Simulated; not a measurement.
# O7K6Bi2, a composed functional: a self-consistent calculation at fixed positions

Program: an electronic-structure code (development build), plane waves with its own PAW datasets. The cell is a crystal's, with a point defect. It was generated, and needn't be a real material.

## Input

Lengths are in Å, energies in eV and positions fractional. Keys for the starting density, mixing and convergence are left out.

```yaml
crystal:
  lattice:
    - [6.24739, 0.059272, -0.023434]
    - [-1.643982, 6.070458, 0.004635]
    - [-0.878505, -1.782839, 7.05721]
  atoms:
    - { symbol: O, position: [0.009722, 0.107778, 0.239156] }
    - { symbol: O, position: [0.982861, 0.895127, 0.75855] }
    - { symbol: K, position: [0.16003, 0.763054, 0.164452] }
    - { symbol: K, position: [0.847523, 0.235484, 0.834603] }
    - { symbol: O, position: [0.812763, 0.442326, 0.571597] }
    - { symbol: O, position: [0.771619, 0.475504, 0.146348] }
    - { symbol: O, position: [0.230407, 0.521205, 0.854014] }
    - { symbol: Bi, position: [0.839818, 0.303246, 0.312776] }
    - { symbol: Bi, position: [0.160188, 0.696502, 0.68726] }
    - { symbol: K, position: [0.347518, 0.219251, 0.536072] }
    - { symbol: K, position: [0.651657, 0.761161, 0.467052] }
    - { symbol: O, position: [0.543698, 0.054586, 0.277376] }
    - { symbol: O, position: [0.449139, 0.938025, 0.72988] }
    - { symbol: K, position: [0.326999, 0.220285, 0.025291] }
    - { symbol: K, position: [0.676838, 0.784011, 0.980157] }
kpoints:
  mp_grid: { grid: [3, 3, 3], shift: [0.5, 0.5, 0.5] }
magnetization:
  spin_polarized: false
scf:
  occupations: { method: methfessel_paxton, width: 0.0152 }
  lower_state_search: "off"
hamiltonian:
  pseudopotentials: { kind: paw }
  xc: { exchange: r2scan, correlation: pbesol }
basis:
  ecutwfc: 500
```

## Result

- Free energy: -38117.0113 eV per cell, -2541.1341 eV per atom (its zero depends on the PAW datasets)
- Energy extrapolated to zero smearing: -38117.0113 eV per cell
- Valence electrons: 126
- k-points at the start of the run: 14
- Spin: not polarised

Electrons near each atom are the smooth valence density's integral over a sphere (radii in Å: O 0.95, K 1.40, Bi 1.40). The spheres may overlap, only waves up to 11 Å⁻¹ are summed, and the values aren't ionic charges.

| Atom | Electrons |
|---|---|
| O 1 | 5.78 |
| O 2 | 5.78 |
| K 3 | 7.93 |
| K 4 | 7.96 |
| O 5 | 5.77 |
| O 6 | 5.80 |
| O 7 | 5.80 |
| Bi 8 | 13.72 |
| Bi 9 | 13.57 |
| K 10 | 7.91 |
| K 11 | 7.91 |
| O 12 | 5.71 |
| O 13 | 5.74 |
| K 14 | 7.91 |
| K 15 | 7.91 |

Long-wave Fourier components of the smooth valence density, as its integral over the cell times exp(-iG·r), in electrons:

| h k l | d, Å | Re | Im |
|---|---|---|---|
| 0 0 1 | 7.053 | -0.94 | 2.71 |
| 1 0 0 | 5.939 | 10.0 | 5.10 |
| 0 1 0 | 5.902 | 1.39 | -1.82 |
| 0 1 -1 | 5.193 | 19.8 | 3.62 |
| 1 0 -1 | 5.029 | -15.3 | -5.89 |
| 1 -1 0 | 4.954 | -20.6 | -3.92 |
| 1 0 1 | 4.176 | 18.0 | -3.22 |
| 1 -1 1 | 4.151 | 3.81 | 3.00 |
| 0 1 1 | 4.064 | -15.3 | -0.56 |
| 1 -1 -1 | 3.963 | 10.3 | 5.57 |
| 1 1 -1 | 3.705 | 17.8 | 5.11 |
| 1 1 0 | 3.692 | -0.88 | -5.80 |
| 0 0 2 | 3.527 | -15.8 | -4.32 |
| 0 1 -2 | 3.417 | -21.6 | -4.52 |

This state isn't known to be the ground state.
